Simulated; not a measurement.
# OSr, revPBE: a self-consistent calculation at fixed positions

Program: an electronic-structure code (development build), plane waves with its own PAW datasets. The cell is a known structure type with other elements put in, then strained and with its atoms displaced. It was generated, and needn't be a real material.

## Input

Lengths are in Å, energies in eV and positions fractional. Keys for the starting density, mixing and convergence are left out.

```yaml
crystal:
  lattice:
    - [3.608708, 0.029668, -0.008595]
    - [0.029668, 3.569404, -0.061961]
    - [-0.008595, -0.061961, 3.553209]
  atoms:
    - { symbol: O, position: [0.02687, 0.010021, 0.996138] }
    - { symbol: Sr, position: [0.495082, 0.482541, 0.491548] }
kpoints:
  mp_grid: { grid: [5, 5, 5], shift: [0.0, 0.5, 0.5] }
magnetization:
  spin_polarized: false
scf:
  occupations: { method: fermi_dirac }
  lower_state_search: "off"
hamiltonian:
  pseudopotentials: { kind: paw }
  xc: revpbe
basis:
  ecutwfc: 420
```

## Result

- Free energy: -4119.0036 eV per cell, -2059.5018 eV per atom (its zero depends on the PAW datasets)
- Energy extrapolated to zero smearing: -4119.0036 eV per cell
- Valence electrons: 16
- k-points at the start of the run: 63
- Spin: not polarised

Electrons near each atom are the smooth valence density's integral over a sphere (radii in Å: O 0.95, Sr 1.40). The spheres may overlap, only waves up to 11 Å⁻¹ are summed, and the values aren't ionic charges.

| Atom | Electrons |
|---|---|
| O 1 | 5.45 |
| Sr 2 | 7.93 |

Long-wave Fourier components of the smooth valence density, as its integral over the cell times exp(-iG·r), in electrons:

| h k l | d, Å | Re | Im |
|---|---|---|---|
| 1 0 0 | 3.608 | -0.49 | -1.05 |
| 0 1 0 | 3.567 | -0.38 | -0.93 |
| 0 0 1 | 3.552 | -0.38 | -0.17 |
| 0 1 -1 | 2.562 | 7.73 | -0.13 |
| 1 1 0 | 2.558 | 7.58 | -0.39 |
| 1 0 -1 | 2.537 | 7.57 | -0.84 |
| 1 0 1 | 2.526 | 7.55 | -0.26 |
| 1 -1 0 | 2.516 | 7.53 | -0.70 |
| 0 1 1 | 2.474 | 7.34 | 0.43 |
| 1 1 -1 | 2.104 | 0.32 | -1.01 |
| 1 -1 1 | 2.074 | 0.42 | -0.18 |
| 1 1 1 | 2.049 | 0.43 | -1.09 |
| 1 -1 -1 | 2.033 | 0.46 | -0.06 |
| 2 0 0 | 1.804 | 4.00 | -0.71 |

This state isn't known to be the ground state.
